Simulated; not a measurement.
# Tm4Pb2Pd4, r2SCAN: a self-consistent calculation at fixed positions

Program: an electronic-structure code (development build), plane waves with its own PAW datasets. The cell matches entry 1532879 of the Crystallography Open Database, at 1.013 times its volume per atom.

## Input

Lengths are in Å, energies in eV and positions fractional. Keys for the starting density, mixing and convergence are left out.

```yaml
crystal:
  lattice:
    - [7.736173, 0.0, 0.0]
    - [0.0, 7.736173, 0.0]
    - [0.0, 0.0, 3.605882]
  atoms:
    - { symbol: Tm, position: [0.1716, 0.6716, 0.5] }
    - { symbol: Tm, position: [0.3284, 0.1716, 0.5] }
    - { symbol: Tm, position: [0.8284, 0.3284, 0.5] }
    - { symbol: Tm, position: [0.6716, 0.8284, 0.5] }
    - { symbol: Pb, position: [0.0, 0.0, 0.0] }
    - { symbol: Pb, position: [0.5, 0.5, 0.0] }
    - { symbol: Pd, position: [0.3706, 0.8706, 0.0] }
    - { symbol: Pd, position: [0.1294, 0.3706, 0.0] }
    - { symbol: Pd, position: [0.6294, 0.1294, 0.0] }
    - { symbol: Pd, position: [0.8706, 0.6294, 0.0] }
kpoints:
  mp_grid: { grid: [3, 3, 5], shift: [0.5, 0.5, 0.0] }
magnetization:
  spin_polarized: false
scf:
  occupations: { method: fermi_dirac }
hamiltonian:
  pseudopotentials: { kind: paw }
  xc: r2scan
basis:
  ecutwfc: 500
```

## Result

- Free energy: -103480.6446 eV per cell, -10348.0645 eV per atom (its zero depends on the PAW datasets)
- Energy extrapolated to zero smearing: -103480.0135 eV per cell
- Valence electrons: 192
- k-points at the start of the run: 23 (the crystal's symmetry wasn't imposed)
- Spin: not polarised

Electrons near each atom are the smooth valence density's integral over a sphere (radii in Å: Tm 1.40, Pb 1.40, Pd 1.40). The spheres may overlap, only waves up to 11 Å⁻¹ are summed, and the values aren't ionic charges.

| Atom | Electrons |
|---|---|
| Tm 1 | 20.93 |
| Tm 2 | 20.93 |
| Tm 3 | 20.93 |
| Tm 4 | 20.93 |
| Pb 5 | 12.11 |
| Pb 6 | 12.11 |
| Pd 7 | 17.39 |
| Pd 8 | 17.39 |
| Pd 9 | 17.39 |
| Pd 10 | 17.39 |

Long-wave Fourier components of the smooth valence density, as its integral over the cell times exp(-iG·r), in electrons:

| h k l | d, Å | Re | Im |
|---|---|---|---|
| 1 1 0 | 5.470 | -25.0 | 0.00 |
| 1 -1 0 | 5.470 | -25.0 | 0.00 |
| 0 2 0 | 3.868 | -23.8 | 0.00 |
| 2 0 0 | 3.868 | -23.8 | 0.00 |
| 0 0 1 | 3.606 | 1.77 | 0.00 |
| 1 2 0 | 3.460 | -12.4 | 0.00 |
| 1 -2 0 | 3.460 | 12.4 | 0.00 |
| 2 1 0 | 3.460 | 12.4 | 0.00 |
| 2 -1 0 | 3.460 | -12.4 | 0.00 |
| 1 1 1 | 3.011 | 7.08 | 0.00 |
| 1 1 -1 | 3.011 | 7.08 | 0.00 |
| 1 -1 1 | 3.011 | 7.08 | 0.00 |
| 1 -1 -1 | 3.011 | 7.08 | 0.00 |
| 2 2 0 | 2.735 | 31.9 | 0.00 |

This state isn't known to be the ground state.
